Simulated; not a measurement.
# Ni2LaSi2, r2SCAN: a self-consistent calculation at fixed positions

Program: an electronic-structure code (development build), plane waves with its own PAW datasets. The cell is strained, with displaced atoms. It was generated, and needn't be a real material.

## Input

Lengths are in Å, energies in eV and positions fractional. Keys for the starting density, mixing and convergence are left out.

```yaml
crystal:
  lattice:
    - [-0.001904, 4.099558, -0.056935]
    - [4.055686, -0.001904, -0.062343]
    - [2.100569, 2.116114, -4.714957]
  atoms:
    - { symbol: Ni, position: [0.740732, 0.251308, 0.499318] }
    - { symbol: Ni, position: [0.247176, 0.750582, 0.489519] }
    - { symbol: La, position: [0.970371, 0.00655, 0.001989] }
    - { symbol: Si, position: [0.374102, 0.423972, 0.244153] }
    - { symbol: Si, position: [0.658917, 0.608172, 0.706678] }
kpoints:
  mp_grid: { grid: [5, 5, 4], shift: [0.0, 0.5, 0.0] }
magnetization:
  spin_polarized: false
scf:
  occupations: { method: gaussian, width: 0.0162 }
  lower_state_search: "off"
hamiltonian:
  pseudopotentials: { kind: paw }
  xc: r2scan
basis:
  ecutwfc: 500
```

## Result

- Free energy: -19236.5607 eV per cell, -3847.3121 eV per atom (its zero depends on the PAW datasets)
- Energy extrapolated to zero smearing: -19236.5604 eV per cell
- Valence electrons: 55
- k-points at the start of the run: 51
- Spin: not polarised

Electrons near each atom are the smooth valence density's integral over a sphere (radii in Å: Ni 1.38, La 1.40, Si 1.40). The spheres may overlap, only waves up to 11 Å⁻¹ are summed, and the values aren't ionic charges.

| Atom | Electrons |
|---|---|
| Ni 1 | 18.06 |
| Ni 2 | 18.09 |
| La 3 | 8.35 |
| Si 4 | 3.74 |
| Si 5 | 3.92 |

Long-wave Fourier components of the smooth valence density, as its integral over the cell times exp(-iG·r), in electrons:

| h k l | d, Å | Re | Im |
|---|---|---|---|
| 0 0 1 | 4.652 | -25.4 | -1.29 |
| 1 0 1 | 3.791 | 2.64 | 0.84 |
| 0 1 1 | 3.760 | 5.00 | -0.36 |
| 1 0 0 | 3.712 | 2.59 | 1.25 |
| 0 1 0 | 3.675 | 2.43 | 0.08 |
| 1 -1 0 | 2.885 | -21.4 | -0.37 |
| 1 1 1 | 2.880 | -21.2 | -1.43 |
| 1 0 2 | 2.508 | 4.62 | 0.72 |
| 0 1 2 | 2.501 | 2.17 | -0.07 |
| 1 1 2 | 2.496 | 26.8 | 2.81 |
| 1 -1 -1 | 2.454 | 26.5 | 0.91 |
| 1 -1 1 | 2.449 | 27.0 | 2.50 |
| 1 0 -1 | 2.440 | 4.56 | 0.29 |
| 0 1 -1 | 2.427 | 2.41 | -0.21 |

This state isn't known to be the ground state.
